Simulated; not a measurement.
# La2Au2Ta2, HSE06: a self-consistent calculation at fixed positions

Program: an electronic-structure code (development build), plane waves with its own PAW datasets. The cell is a known structure type with other elements put in, at an estimated volume. It was generated, and needn't be a real material.

## Input

Lengths are in Å, energies in eV and positions fractional. Keys for the starting density, mixing and convergence are left out.

```yaml
crystal:
  lattice:
    - [4.366439, 0.0, 0.0]
    - [-2.183219, 3.781448, 0.0]
    - [0.0, 0.0, 8.347934]
  atoms:
    - { symbol: La, position: [0.0, 0.0, 0.0] }
    - { symbol: La, position: [0.0, 0.0, 0.5] }
    - { symbol: Au, position: [0.3333, 0.6667, 0.25] }
    - { symbol: Au, position: [0.6666, 0.3333, 0.75] }
    - { symbol: Ta, position: [0.3333, 0.6667, 0.75] }
    - { symbol: Ta, position: [0.6666, 0.3333, 0.25] }
kpoints:
  mp_grid: { grid: [3, 3, 1], shift: [0, 0, 0] }
magnetization:
  spin_polarized: false
scf:
  occupations: { method: gaussian, width: 0.2398 }
hamiltonian:
  pseudopotentials: { kind: paw }
  xc: hse06
basis:
  ecutwfc: 420
```

## Result

The hybrid ran on the mesh above. Its free energy and density were then corrected to a 5×5×2 mesh, by adding the change that a PBE run showed between the two meshes.

- Free energy: -58677.0682 eV per cell, -9779.5114 eV per atom (its zero depends on the PAW datasets)
- Valence electrons: 86
- k-points at the start of the run: 4
- Spin: not polarised

Electrons near each atom are the smooth valence density's integral over a sphere (radii in Å: La 1.40, Au 1.40, Ta 1.40). The spheres may overlap, only waves up to 11 Å⁻¹ are summed, and the values aren't ionic charges.

| Atom | Electrons |
|---|---|
| La 1 | 8.26 |
| La 2 | 8.26 |
| Au 3 | 18.32 |
| Au 4 | 18.32 |
| Ta 5 | 11.36 |
| Ta 6 | 11.36 |

Long-wave Fourier components of the smooth valence density, as its integral over the cell times exp(-iG·r), in electrons:

| h k l | d, Å | Re | Im |
|---|---|---|---|
| 0 0 2 | 4.174 | -34.5 | 0.00 |
| 0 1 0 | 3.781 | -10.9 | 0.00 |
| 1 -1 0 | 3.781 | -10.9 | -0.01 |
| 1 0 0 | 3.781 | -10.9 | -0.01 |
| 0 1 1 | 3.445 | 9.55 | 0.00 |
| 0 1 -1 | 3.445 | -9.55 | 0.00 |
| 1 -1 1 | 3.445 | 9.55 | 0.00 |
| 1 -1 -1 | 3.445 | -9.55 | 0.00 |
| 1 0 1 | 3.445 | -9.55 | 0.00 |
| 1 0 -1 | 3.445 | 9.55 | 0.00 |
| 0 1 2 | 2.802 | 23.7 | 0.00 |
| 0 1 -2 | 2.802 | 23.7 | 0.00 |
| 1 0 2 | 2.802 | 23.8 | 0.01 |
| 1 0 -2 | 2.802 | 23.8 | 0.01 |

This state isn't known to be the ground state.
